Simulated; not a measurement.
# Hg4Pd2O8, PBE: a self-consistent calculation at fixed positions

Program: an electronic-structure code (development build), plane waves with its own PAW datasets. The cell is a known structure type with other elements put in, at an estimated volume. It was generated, and needn't be a real material.

## Input

Lengths are in Å, energies in eV and positions fractional. Keys for the starting density, mixing and convergence are left out.

```yaml
crystal:
  lattice:
    - [0.0, 0.0, 5.657727]
    - [4.128159, -4.128159, 2.828863]
    - [4.128159, 4.128159, -2.828863]
  atoms:
    - { symbol: Hg, position: [0.3222, 0.8556, 0.5] }
    - { symbol: Hg, position: [0.1778, 0.5, 0.8556] }
    - { symbol: Hg, position: [0.6778, 0.1444, 0.5] }
    - { symbol: Hg, position: [0.8222, 0.5, 0.1444] }
    - { symbol: Pd, position: [0.1699, 0.0, 0.0] }
    - { symbol: Pd, position: [0.6699, 0.0, 0.0] }
    - { symbol: O, position: [0.248, 0.112, 0.308] }
    - { symbol: O, position: [0.36, 0.692, 0.112] }
    - { symbol: O, position: [0.052, 0.888, 0.692] }
    - { symbol: O, position: [0.94, 0.308, 0.888] }
    - { symbol: O, position: [0.748, 0.692, 0.888] }
    - { symbol: O, position: [0.86, 0.888, 0.308] }
    - { symbol: O, position: [0.552, 0.308, 0.112] }
    - { symbol: O, position: [0.44, 0.112, 0.692] }
kpoints:
  mp_grid: { grid: [4, 3, 3], shift: [0.5, 0.0, 0.0] }
magnetization:
  spin_polarized: false
scf:
  occupations: { method: fermi_dirac }
  lower_state_search: "off"
hamiltonian:
  pseudopotentials: { kind: paw }
  xc: pbe
basis:
  ecutwfc: 420
```

## Result

- Free energy: -73715.6635 eV per cell, -5265.4045 eV per atom (its zero depends on the PAW datasets)
- Energy extrapolated to zero smearing: -73715.4750 eV per cell
- Valence electrons: 164
- k-points at the start of the run: 12
- Spin: not polarised

Electrons near each atom are the smooth valence density's integral over a sphere (radii in Å: Hg 1.40, Pd 1.40, O 0.95). The spheres may overlap, only waves up to 11 Å⁻¹ are summed, and the values aren't ionic charges.

| Atom | Electrons |
|---|---|
| Hg 1 | 18.71 |
| Hg 2 | 18.71 |
| Hg 3 | 18.71 |
| Hg 4 | 18.71 |
| Pd 5 | 18.10 |
| Pd 6 | 18.10 |
| O 7 | 5.64 |
| O 8 | 5.64 |
| O 9 | 5.64 |
| O 10 | 5.64 |
| O 11 | 5.64 |
| O 12 | 5.64 |
| O 13 | 5.64 |
| O 14 | 5.64 |

Long-wave Fourier components of the smooth valence density, as its integral over the cell times exp(-iG·r), in electrons:

| h k l | d, Å | Re | Im |
|---|---|---|---|
| 0 0 1 | 5.838 | 27.2 | 0.00 |
| 0 1 0 | 5.838 | 27.2 | 0.00 |
| 0 1 1 | 4.128 | -20.9 | 0.00 |
| 0 1 -1 | 4.128 | -20.9 | 0.00 |
| 1 0 -2 | 3.092 | -29.4 | -9.27 |
| 1 1 1 | 3.092 | -29.4 | -9.27 |
| 1 1 -2 | 3.092 | 29.4 | 9.27 |
| 1 2 0 | 3.092 | 29.4 | 9.27 |
| 1 2 -1 | 3.092 | -29.4 | -9.27 |
| 1 -1 -1 | 3.092 | 29.4 | 9.27 |
| 1 0 1 | 3.092 | 29.4 | 9.27 |
| 1 -1 0 | 3.092 | -29.4 | -9.27 |
| 0 0 2 | 2.919 | 30.6 | 0.00 |
| 0 2 0 | 2.919 | 30.6 | 0.00 |

This state isn't known to be the ground state.
